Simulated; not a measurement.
# ThBa2Cu2S5, HSE06: a self-consistent calculation at fixed positions

Program: an electronic-structure code (development build), plane waves with its own PAW datasets. The cell matches entry 1562707 of the Crystallography Open Database, at 1.008 times its volume per atom.

## Input

Lengths are in Å, energies in eV and positions fractional. Keys for the starting density, mixing and convergence are left out.

```yaml
crystal:
  lattice:
    - [0.0, 4.12705, 0.0]
    - [6.799168, -2.063525, 0.0]
    - [-2.703233, 2.063525, -8.438618]
  atoms:
    - { symbol: Th, position: [0.0, 0.0, 0.0] }
    - { symbol: Ba, position: [0.17549, 0.65858, 0.3076] }
    - { symbol: Ba, position: [0.82451, 0.34142, 0.6924] }
    - { symbol: Cu, position: [0.55513, 0.81054, 0.70028] }
    - { symbol: Cu, position: [0.44487, 0.18946, 0.29972] }
    - { symbol: S, position: [0.14893, 0.9839, 0.68604] }
    - { symbol: S, position: [0.85107, 0.0161, 0.31396] }
    - { symbol: S, position: [0.38445, 0.70392, 0.93502] }
    - { symbol: S, position: [0.61555, 0.29608, 0.06498] }
    - { symbol: S, position: [0.5, 0.5, 0.5] }
kpoints:
  mp_grid: { grid: [3, 2, 1], shift: [0, 0, 0] }
magnetization:
  spin_polarized: false
scf:
  occupations: { method: fermi_dirac }
hamiltonian:
  pseudopotentials: { kind: paw }
  xc: hse06
basis:
  ecutwfc: 420
```

## Result

The hybrid ran on the mesh above. Its free energy and density were then corrected to a 5×3×2 mesh, by adding the change that a PBE run showed between the two meshes.

- Free energy: -42923.2001 eV per cell, -4292.3200 eV per atom (its zero depends on the PAW datasets)
- Valence electrons: 100
- k-points at the start of the run: 4
- Spin: not polarised

Electrons near each atom are the smooth valence density's integral over a sphere (radii in Å: Th 1.40, Ba 1.40, Cu 1.40, S 1.32). The spheres may overlap, only waves up to 11 Å⁻¹ are summed, and the values aren't ionic charges.

| Atom | Electrons |
|---|---|
| Th 1 | 8.51 |
| Ba 2 | 7.35 |
| Ba 3 | 7.35 |
| Cu 4 | 18.67 |
| Cu 5 | 18.67 |
| S 6 | 5.45 |
| S 7 | 5.45 |
| S 8 | 5.43 |
| S 9 | 5.43 |
| S 10 | 5.51 |

Long-wave Fourier components of the smooth valence density, as the integral over the cell of the density times exp(-iG·r), in electrons:

| h k l | d, Å | Re | Im |
|---|---|---|---|
| 0 0 1 | 8.439 | -6.90 | 0.00 |
| 0 1 0 | 6.475 | 16.1 | 0.00 |
| 0 1 -1 | 6.117 | 30.5 | 0.00 |
| 0 1 1 | 4.515 | -20.2 | 0.00 |
| 0 0 2 | 4.219 | -24.4 | 0.00 |
| 0 1 -2 | 4.163 | -17.2 | 0.00 |
| 1 0 0 | 3.910 | -24.9 | 0.00 |
| 1 -1 1 | 3.910 | -25.0 | 0.00 |
| 1 0 1 | 3.754 | -0.82 | 0.00 |
| 1 -1 0 | 3.754 | -0.82 | 0.00 |
| 0 2 -1 | 3.388 | 29.1 | 0.00 |
| 1 0 -1 | 3.373 | 19.9 | 0.00 |
| 1 -1 2 | 3.373 | 19.9 | 0.00 |
| 0 2 0 | 3.237 | -16.6 | 0.00 |

This state isn't known to be the ground state.
